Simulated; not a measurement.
# F6Rb2KCr, r2SCAN: a self-consistent calculation at fixed positions

Program: an electronic-structure code (development build), plane waves with its own PAW datasets. The cell is strained, with displaced atoms. It was generated, and needn't be a real material.

## Input

Lengths are in Å, energies in eV and positions fractional. Keys for the starting density, mixing and convergence are left out.

```yaml
crystal:
  lattice:
    - [-0.008548, 4.257421, 4.248117]
    - [4.318211, -0.021584, 4.261153]
    - [4.316049, 4.268295, -0.019422]
  atoms:
    - { symbol: F, position: [0.793875, 0.218487, 0.208326] }
    - { symbol: F, position: [0.214529, 0.777359, 0.219538] }
    - { symbol: F, position: [0.216599, 0.787432, 0.778632] }
    - { symbol: F, position: [0.784963, 0.21092, 0.783502] }
    - { symbol: F, position: [0.216385, 0.219898, 0.783078] }
    - { symbol: F, position: [0.774198, 0.773328, 0.222972] }
    - { symbol: Rb, position: [0.242365, 0.247589, 0.258316] }
    - { symbol: Rb, position: [0.749282, 0.750414, 0.749467] }
    - { symbol: K, position: [0.501787, 0.499148, 0.504768] }
    - { symbol: Cr, position: [0.993818, 0.000694, 0.996488] }
kpoints:
  mp_grid: { grid: [4, 4, 4], shift: [0.0, 0.0, 0.5] }
magnetization:
  spin_polarized: false
scf:
  occupations: { method: fermi_dirac }
  lower_state_search: "off"
hamiltonian:
  pseudopotentials: { kind: paw }
  xc: r2scan
basis:
  ecutwfc: 500
```

## Result

- Free energy: -16350.5732 eV per cell, -1635.0573 eV per atom (its zero depends on the PAW datasets)
- Energy extrapolated to zero smearing: -16350.3699 eV per cell
- Valence electrons: 83
- k-points at the start of the run: 32
- Spin: not polarised

Electrons near each atom are the smooth valence density's integral over a sphere (radii in Å: F 0.96, Rb 1.40, K 1.40, Cr 1.40). The spheres may overlap, only waves up to 11 Å⁻¹ are summed, and the values aren't ionic charges.

| Atom | Electrons |
|---|---|
| F 1 | 6.77 |
| F 2 | 6.76 |
| F 3 | 6.78 |
| F 4 | 6.79 |
| F 5 | 6.77 |
| F 6 | 6.77 |
| Rb 7 | 7.46 |
| Rb 8 | 7.46 |
| K 9 | 8.00 |
| Cr 10 | 14.89 |

Long-wave Fourier components of the smooth valence density, as its integral over the cell times exp(-iG·r), in electrons:

| h k l | d, Å | Re | Im |
|---|---|---|---|
| 0 1 0 | 4.964 | 12.4 | 0.03 |
| 0 0 1 | 4.960 | 12.1 | 0.49 |
| 1 0 0 | 4.943 | 13.2 | 0.48 |
| 1 1 1 | 4.930 | 11.9 | 0.99 |
| 0 1 1 | 4.321 | 19.6 | 0.37 |
| 1 0 1 | 4.274 | 19.5 | 0.70 |
| 1 1 0 | 4.264 | 19.1 | -0.81 |
| 1 -1 0 | 3.042 | 14.0 | 1.08 |
| 1 0 -1 | 3.038 | 13.7 | 1.04 |
| 1 1 2 | 3.035 | 13.6 | -0.11 |
| 1 2 1 | 3.033 | 13.2 | 0.92 |
| 0 1 -1 | 3.030 | 13.3 | -1.36 |
| 2 1 1 | 3.007 | 13.2 | -0.50 |
| 0 2 1 | 2.603 | 1.54 | 0.34 |

This state isn't known to be the ground state.
